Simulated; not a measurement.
# Ca4Te4, r2SCAN: a self-consistent calculation at fixed positions

Program: an electronic-structure code (development build), plane waves with its own PAW datasets. The cell is disordered. It was generated, and needn't be a real material.

## Input

Lengths are in Å, energies in eV and positions fractional. Keys for the starting density, mixing and convergence are left out.

```yaml
crystal:
  lattice:
    - [7.367387, -0.374194, 0.880373]
    - [0.832644, 5.294533, 0.023994]
    - [1.053297, 0.599247, 6.781661]
  atoms:
    - { symbol: Ca, position: [0.469637, 0.247361, 0.080066] }
    - { symbol: Ca, position: [0.040936, 0.014057, 0.179483] }
    - { symbol: Ca, position: [0.760357, 0.706674, 0.996809] }
    - { symbol: Ca, position: [0.358992, 0.753769, 0.43341] }
    - { symbol: Te, position: [0.167827, 0.436212, 0.829861] }
    - { symbol: Te, position: [0.754004, 0.725641, 0.536259] }
    - { symbol: Te, position: [0.526152, 0.212809, 0.576378] }
    - { symbol: Te, position: [0.929744, 0.217887, 0.617395] }
kpoints:
  mp_grid: { grid: [3, 4, 3], shift: [0.5, 0.0, 0.5] }
magnetization:
  spin_polarized: false
scf:
  occupations: { method: fermi_dirac }
  lower_state_search: "off"
hamiltonian:
  pseudopotentials: { kind: paw }
  xc: r2scan
basis:
  ecutwfc: 500
```

## Result

- Free energy: -35268.9523 eV per cell, -4408.6190 eV per atom (its zero depends on the PAW datasets)
- Energy extrapolated to zero smearing: -35268.8771 eV per cell
- Valence electrons: 104
- k-points at the start of the run: 19
- Spin: not polarised

Electrons near each atom are the smooth valence density's integral over a sphere (radii in Å: Ca 1.40, Te 1.40). The spheres may overlap, only waves up to 11 Å⁻¹ are summed, and the values aren't ionic charges.

| Atom | Electrons |
|---|---|
| Ca 1 | 8.40 |
| Ca 2 | 8.41 |
| Ca 3 | 8.39 |
| Ca 4 | 8.42 |
| Te 5 | 14.21 |
| Te 6 | 14.18 |
| Te 7 | 14.17 |
| Te 8 | 14.10 |

Long-wave Fourier components of the smooth valence density, as the integral over the cell of the density times exp(-iG·r), in electrons:

| h k l | d, Å | Re | Im |
|---|---|---|---|
| 1 0 0 | 7.144 | 1.13 | 8.38 |
| 0 0 1 | 6.618 | -18.1 | 16.5 |
| 1 0 1 | 5.622 | 4.32 | -6.66 |
| 0 1 0 | 5.308 | -2.37 | -11.0 |
| 1 1 0 | 4.429 | -11.6 | 6.63 |
| 0 1 1 | 4.336 | 6.78 | -14.8 |
| 1 0 -1 | 4.335 | 9.02 | -18.6 |
| 1 1 1 | 4.156 | -13.5 | -4.92 |
| 1 -1 0 | 4.110 | 11.9 | 4.29 |
| 0 1 -1 | 3.970 | -19.5 | 12.5 |
| 1 -1 1 | 3.619 | -5.15 | -9.69 |
| 2 0 0 | 3.572 | 4.66 | 2.55 |
| 2 0 1 | 3.544 | 0.81 | -17.4 |
| 1 -1 -1 | 3.377 | 21.4 | 2.96 |

This state isn't known to be the ground state.
